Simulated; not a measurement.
# Se3Pd3, a composed functional: a self-consistent calculation at fixed positions

Program: an electronic-structure code (development build), plane waves with its own PAW datasets. The cell is a known structure type with other elements put in, at an estimated volume. It was generated, and needn't be a real material.

## Input

Lengths are in Å, energies in eV and positions fractional. Keys for the starting density, mixing and convergence are left out.

```yaml
crystal:
  lattice:
    - [6.071061, 0.0, 0.0]
    - [-2.720266, 5.427518, 0.0]
    - [-2.720266, -4.406213, 3.169105]
  atoms:
    - { symbol: Se, position: [0.714, 0.714, 0.361] }
    - { symbol: Se, position: [0.361, 0.714, 0.714] }
    - { symbol: Se, position: [0.714, 0.361, 0.714] }
    - { symbol: Pd, position: [0.0, 0.0, 0.264] }
    - { symbol: Pd, position: [0.264, 0.0, 0.0] }
    - { symbol: Pd, position: [0.0, 0.264, 0.0] }
kpoints:
  mp_grid: { grid: [6, 6, 6], shift: [0.0, 0.0, 0.0] }
magnetization:
  spin_polarized: false
scf:
  occupations: { method: tetrahedron }
  lower_state_search: "off"
hamiltonian:
  pseudopotentials: { kind: paw }
  xc:
    exchange: { pbe: { weight: 1.0, kappa: 0.894, mu: 0.1673 } }
    correlation: { pbe: { weight: 1.0, beta: 0.0464 } }
basis:
  ecutwfc: 420
```

## Result

- Free energy: -37174.1617 eV per cell, -6195.6936 eV per atom (its zero depends on the PAW datasets)
- Valence electrons: 102
- k-points at the start of the run: 32
- Spin: not polarised

Electrons near each atom are the smooth valence density's integral over a sphere (radii in Å: Se 1.40, Pd 1.40). The spheres may overlap, only waves up to 11 Å⁻¹ are summed, and the values aren't ionic charges.

| Atom | Electrons |
|---|---|
| Se 1 | 15.22 |
| Se 2 | 15.22 |
| Se 3 | 15.22 |
| Pd 4 | 17.57 |
| Pd 5 | 17.57 |
| Pd 6 | 17.57 |

Long-wave Fourier components of the smooth valence density, as the integral over the cell of the density times exp(-iG·r), in electrons:

| h k l | d, Å | Re | Im |
|---|---|---|---|
| 0 1 -1 | 5.166 | 9.81 | 0.00 |
| 1 0 -1 | 5.166 | 9.81 | 0.00 |
| 1 -1 0 | 5.166 | 9.81 | 0.00 |
| 0 0 1 | 3.169 | 10.9 | 1.20 |
| 0 1 0 | 3.169 | 10.9 | 1.20 |
| 1 0 0 | 3.169 | 10.9 | 1.20 |
| 2 -1 -1 | 2.982 | -29.3 | -2.50 |
| 1 1 -2 | 2.982 | -29.3 | 2.50 |
| 1 -2 1 | 2.982 | -29.3 | 2.50 |
| 1 -1 -1 | 2.701 | -6.53 | 30.1 |
| 1 1 -1 | 2.701 | -6.53 | -30.1 |
| 1 -1 1 | 2.701 | -6.53 | -30.1 |
| 0 2 -2 | 2.583 | -5.43 | 0.00 |
| 2 0 -2 | 2.583 | -5.43 | 0.00 |

This state isn't known to be the ground state.
